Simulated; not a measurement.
# BaEr2CoO5, a composed functional +U: a self-consistent calculation at fixed positions

Program: an electronic-structure code (development build), plane waves with its own PAW datasets. The cell is a slab in vacuum. It was generated, and needn't be a real material.

## Input

Lengths are in Å, energies in eV and positions fractional. Keys for the starting density, mixing and convergence are left out.

```yaml
crystal:
  lattice:
    - [3.77367, 0.0, 0.0]
    - [0.000815, -5.810412, 0.0]
    - [0.0, 0.0, 18.369158]
  atoms:
    - { symbol: Ba, position: [0.039215, 0.083274, 0.038204] }
    - { symbol: Er, position: [0.574647, 0.043899, 0.24929], spin: 3.0 }
    - { symbol: Er, position: [0.102906, 0.577535, 0.180535], spin: 3.0 }
    - { symbol: Co, position: [0.573179, 0.588707, 0.043659], spin: 3.0 }
    - { symbol: O, position: [0.098029, 0.583297, 0.045303] }
    - { symbol: O, position: [0.571564, 0.348108, 0.139651] }
    - { symbol: O, position: [0.612068, 0.797848, 0.146383] }
    - { symbol: O, position: [0.065031, 0.293198, 0.271175] }
    - { symbol: O, position: [0.043334, 0.831807, 0.259002] }
kpoints:
  mp_grid: { grid: [5, 3, 1], shift: [0.5, 0.0, 0.0] }
magnetization:
  spin_polarized: true
scf:
  occupations: { method: fermi_dirac, width: 0.0807 }
  lower_state_search: full
hamiltonian:
  pseudopotentials: { kind: paw }
  xc: { exchange: slater, correlation: pbe }
  hubbard:
    projectors: all-electron-ortho-atomic
    sites:
      - { species: Co, l: d, u: 3.42, j: 0.86 }
      - { species: Er, l: f, u: 6.62, j: 0.53 }
basis:
  ecutwfc: 420
```

## Result

- Free energy: -37056.3526 eV per cell, -4117.3725 eV per atom (its zero depends on the PAW datasets)
- Energy extrapolated to zero smearing: -37056.3186 eV per cell
- Valence electrons: 101
- k-points at the start of the run: 8
- Spin: collinear
- Total spin moment of the cell: about 3.0 μB

Electrons near each atom are the smooth valence density's integral over a sphere (radii in Å: Ba 1.40, Er 1.40, Co 1.39, O 0.95). The spheres may overlap, only waves up to 11 Å⁻¹ are summed, and the values aren't ionic charges. The spin moments are the program's own, from other spheres that don't overlap.

| Atom | Electrons | Spin moment, μB |
|---|---|---|
| Ba 1 | 7.29 | 0.02 |
| Er 2 | 19.83 | 2.94 |
| Er 3 | 20.05 | 2.94 |
| Co 4 | 16.78 | -2.06 |
| O 5 | 5.61 | -0.10 |
| O 6 | 5.48 | -0.13 |
| O 7 | 5.53 | -0.10 |
| O 8 | 5.47 | -0.27 |
| O 9 | 5.63 | -0.11 |

Long-wave Fourier components of the smooth valence density, as its integral over the cell times exp(-iG·r), in electrons:

| h k l | d, Å | Re | Im |
|---|---|---|---|
| 0 0 1 | 18.369 | 46.7 | -71.2 |
| 0 0 2 | 9.185 | -21.7 | -41.1 |
| 0 0 3 | 6.123 | -6.21 | 9.62 |
| 0 1 0 | 5.810 | -10.9 | 11.5 |
| 0 1 1 | 5.540 | -14.1 | 12.0 |
| 0 1 -1 | 5.540 | -24.6 | 11.3 |
| 0 1 2 | 4.910 | -6.20 | 25.5 |
| 0 1 -2 | 4.910 | -30.2 | -14.4 |
| 0 0 4 | 4.592 | 27.2 | -4.31 |
| 0 1 3 | 4.215 | 15.8 | 18.9 |
| 0 1 -3 | 4.215 | -0.46 | -28.8 |
| 1 0 0 | 3.774 | -3.66 | 1.54 |
| 1 0 1 | 3.696 | -4.33 | 2.25 |
| 1 0 -1 | 3.696 | -4.09 | 0.92 |

This state isn't known to be the ground state. An open f shell has many self-consistent states, and a run often ends in a higher one.
